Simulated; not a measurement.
# Ge2Cd2I2Se4, r2SCAN: a self-consistent calculation at fixed positions

Program: an electronic-structure code (development build), plane waves with its own PAW datasets. The cell is a known structure type with other elements put in, at an estimated volume. It was generated, and needn't be a real material.

## Input

Lengths are in Å, energies in eV and positions fractional. Keys for the starting density, mixing and convergence are left out.

```yaml
crystal:
  lattice:
    - [0.0, 4.085851, 0.0]
    - [6.656564, -2.042925, 0.0]
    - [0.152586, 0.0, -9.933724]
  atoms:
    - { symbol: Ge, position: [0.28679, 0.57358, 0.31286] }
    - { symbol: Ge, position: [0.71321, 0.42642, 0.68714] }
    - { symbol: Cd, position: [0.0, 0.0, 0.5] }
    - { symbol: Cd, position: [0.0, 0.0, 0.0] }
    - { symbol: I, position: [0.36088, 0.72176, 0.9234] }
    - { symbol: I, position: [0.63912, 0.27824, 0.0766] }
    - { symbol: Se, position: [0.92128, 0.84256, 0.25835] }
    - { symbol: Se, position: [0.07872, 0.15744, 0.74165] }
    - { symbol: Se, position: [0.35803, 0.71606, 0.55798] }
    - { symbol: Se, position: [0.64197, 0.28394, 0.44202] }
kpoints:
  mp_grid: { grid: [5, 3, 2], shift: [0.0, 0.0, 0.5] }
magnetization:
  spin_polarized: false
scf:
  occupations: { method: gaussian, width: 0.0151 }
  lower_state_search: "off"
hamiltonian:
  pseudopotentials: { kind: paw }
  xc: r2scan
basis:
  ecutwfc: 500
```

## Result

- Free energy: -62113.2539 eV per cell, -6211.3254 eV per atom (its zero depends on the PAW datasets)
- Energy extrapolated to zero smearing: -62113.2530 eV per cell
- Valence electrons: 166
- k-points at the start of the run: 15
- Spin: not polarised

Electrons near each atom are the smooth valence density's integral over a sphere (radii in Å: Ge 1.40, Cd 1.40, I 1.40, Se 1.40). The spheres may overlap, only waves up to 11 Å⁻¹ are summed, and the values aren't ionic charges.

| Atom | Electrons |
|---|---|
| Ge 1 | 12.47 |
| Ge 2 | 12.47 |
| Cd 3 | 18.68 |
| Cd 4 | 18.69 |
| I 5 | 15.12 |
| I 6 | 15.12 |
| Se 7 | 14.94 |
| Se 8 | 14.94 |
| Se 9 | 14.95 |
| Se 10 | 14.95 |

Long-wave Fourier components of the smooth valence density, as its integral over the cell times exp(-iG·r), in electrons:

| h k l | d, Å | Re | Im |
|---|---|---|---|
| 0 0 1 | 9.934 | -12.0 | 0.00 |
| 0 1 0 | 6.656 | 18.2 | 0.00 |
| 0 1 1 | 5.569 | 19.3 | 0.00 |
| 0 1 -1 | 5.490 | -1.96 | 0.00 |
| 0 0 2 | 4.967 | 26.2 | 0.00 |
| 0 1 2 | 4.010 | 12.0 | 0.00 |
| 0 1 -2 | 3.952 | 37.2 | 0.00 |
| 1 0 0 | 3.906 | 16.6 | 0.00 |
| 1 -1 0 | 3.906 | 16.6 | 0.00 |
| 1 0 1 | 3.641 | 9.27 | 0.00 |
| 1 -1 -1 | 3.641 | 9.26 | 0.00 |
| 1 0 -1 | 3.630 | -6.01 | 0.00 |
| 1 -1 1 | 3.630 | -6.01 | 0.00 |
| 0 2 0 | 3.328 | -10.2 | 0.00 |

This state isn't known to be the ground state.
